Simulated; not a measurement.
# Rb4OI2, a composed functional: a self-consistent calculation at fixed positions

Program: an electronic-structure code (development build), plane waves with its own PAW datasets. The cell is a known structure type with other elements put in, then strained and with its atoms displaced. It was generated, and needn't be a real material.

## Input

Lengths are in Å, energies in eV and positions fractional. Keys for the starting density, mixing and convergence are left out.

```yaml
crystal:
  lattice:
    - [-0.047713, 5.366911, -0.058199]
    - [5.450004, -0.047713, 0.057214]
    - [2.603186, 2.759244, -9.333952]
  atoms:
    - { symbol: Rb, position: [0.474091, 0.99759, 0.988047] }
    - { symbol: Rb, position: [0.028543, 0.508757, 0.995461] }
    - { symbol: Rb, position: [0.134422, 0.123015, 0.72433] }
    - { symbol: Rb, position: [0.872753, 0.839337, 0.285924] }
    - { symbol: O, position: [0.026946, 0.966671, 0.990484] }
    - { symbol: I, position: [0.316077, 0.337761, 0.322784] }
    - { symbol: I, position: [0.636373, 0.65068, 0.685908] }
kpoints:
  mp_grid: { grid: [2, 2, 1], shift: [0, 0, 0] }
magnetization:
  spin_polarized: false
scf:
  occupations: { method: fermi_dirac }
hamiltonian:
  pseudopotentials: { kind: paw }
  xc: { preset: r2scan0, exx: 0.233 }
basis:
  ecutwfc: 500
```

## Result

The hybrid ran on the mesh above. Its free energy and density were then corrected to a 4×4×2 mesh, by adding the change that an r2SCAN run showed between the two meshes.

- Free energy: -28742.7454 eV per cell, -4106.1065 eV per atom (its zero depends on the PAW datasets)
- Valence electrons: 76
- k-points at the start of the run: 4
- Spin: not polarised

Electrons near each atom are the smooth valence density's integral over a sphere (radii in Å: Rb 1.40, O 0.95, I 1.40). The spheres may overlap, only waves up to 11 Å⁻¹ are summed, and the values aren't ionic charges.

| Atom | Electrons |
|---|---|
| Rb 1 | 7.54 |
| Rb 2 | 7.52 |
| Rb 3 | 7.51 |
| Rb 4 | 7.47 |
| O 5 | 5.66 |
| I 6 | 15.13 |
| I 7 | 15.14 |

Long-wave Fourier components of the smooth valence density, as the integral over the cell of the density times exp(-iG·r), in electrons:

| h k l | d, Å | Re | Im |
|---|---|---|---|
| 0 0 1 | 9.330 | 5.73 | 1.68 |
| 0 1 0 | 5.260 | -1.55 | 2.09 |
| 0 1 1 | 5.201 | -0.63 | 2.96 |
| 1 0 1 | 5.186 | -1.47 | -5.46 |
| 1 0 0 | 5.128 | -0.07 | -5.68 |
| 0 0 2 | 4.665 | -10.9 | 3.67 |
| 0 1 -1 | 4.141 | 20.8 | 1.04 |
| 1 0 2 | 4.106 | 20.6 | 0.57 |
| 0 1 2 | 4.057 | 20.4 | 1.69 |
| 1 0 -1 | 4.021 | 20.3 | 1.43 |
| 1 -1 0 | 3.857 | 29.4 | -0.82 |
| 1 1 1 | 3.790 | 29.6 | 4.82 |
| 1 -1 1 | 3.602 | -16.9 | -2.55 |
| 1 -1 -1 | 3.527 | -16.4 | -3.02 |

This state isn't known to be the ground state.
